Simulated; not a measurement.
# Ag4Na2, a composed functional: a self-consistent calculation at fixed positions

Program: an electronic-structure code (development build), plane waves with its own PAW datasets. The cell is strained, with displaced atoms. It was generated, and needn't be a real material.

## Input

Lengths are in Å, energies in eV and positions fractional. Keys for the starting density, mixing and convergence are left out.

```yaml
crystal:
  lattice:
    - [0.053327, 4.001551, 3.938523]
    - [3.933884, 0.055886, 3.935964]
    - [3.955811, 4.02092, 0.033958]
  atoms:
    - { symbol: Ag, position: [0.639695, 0.591712, 0.619031] }
    - { symbol: Ag, position: [0.102667, 0.622388, 0.634825] }
    - { symbol: Ag, position: [0.564146, 0.618042, 0.183256] }
    - { symbol: Ag, position: [0.638223, 0.094626, 0.651961] }
    - { symbol: Na, position: [0.02726, 0.970547, 0.024795] }
    - { symbol: Na, position: [0.222422, 0.237649, 0.305798] }
kpoints:
  mp_grid: { grid: [4, 4, 4], shift: [0.0, 0.5, 0.0] }
magnetization:
  spin_polarized: false
scf:
  occupations: { method: fermi_dirac }
  lower_state_search: "off"
hamiltonian:
  pseudopotentials: { kind: paw }
  xc: { exchange: r2scan, correlation: pbesol }
basis:
  ecutwfc: 500
```

## Result

- Free energy: -33430.7652 eV per cell, -5571.7942 eV per atom (its zero depends on the PAW datasets)
- Energy extrapolated to zero smearing: -33430.7407 eV per cell
- Valence electrons: 94
- k-points at the start of the run: 32
- Spin: not polarised

Electrons near each atom are the smooth valence density's integral over a sphere (radii in Å: Ag 1.40, Na 1.40). The spheres may overlap, only waves up to 11 Å⁻¹ are summed, and the values aren't ionic charges.

| Atom | Electrons |
|---|---|
| Ag 1 | 18.15 |
| Ag 2 | 18.20 |
| Ag 3 | 18.18 |
| Ag 4 | 18.16 |
| Na 5 | 8.29 |
| Na 6 | 8.30 |

Long-wave Fourier components of the smooth valence density, as its integral over the cell times exp(-iG·r), in electrons:

| h k l | d, Å | Re | Im |
|---|---|---|---|
| 1 1 1 | 4.605 | -14.8 | -15.2 |
| 0 0 1 | 4.552 | -19.8 | 12.6 |
| 1 0 0 | 4.522 | -13.3 | 12.0 |
| 0 1 0 | 4.519 | -15.0 | 15.1 |
| 1 0 1 | 3.983 | -6.28 | -0.61 |
| 1 1 0 | 3.920 | 4.18 | -0.56 |
| 0 1 1 | 3.918 | 7.61 | 1.87 |
| 1 1 2 | 2.820 | 12.5 | -5.74 |
| 2 1 1 | 2.807 | 11.7 | -1.65 |
| 1 2 1 | 2.782 | 13.6 | -3.08 |
| 0 1 -1 | 2.781 | 13.5 | -1.16 |
| 1 -1 0 | 2.767 | 11.7 | 0.54 |
| 1 0 -1 | 2.760 | 15.3 | -7.84 |
| 2 1 2 | 2.415 | 23.6 | -18.6 |

This state isn't known to be the ground state.
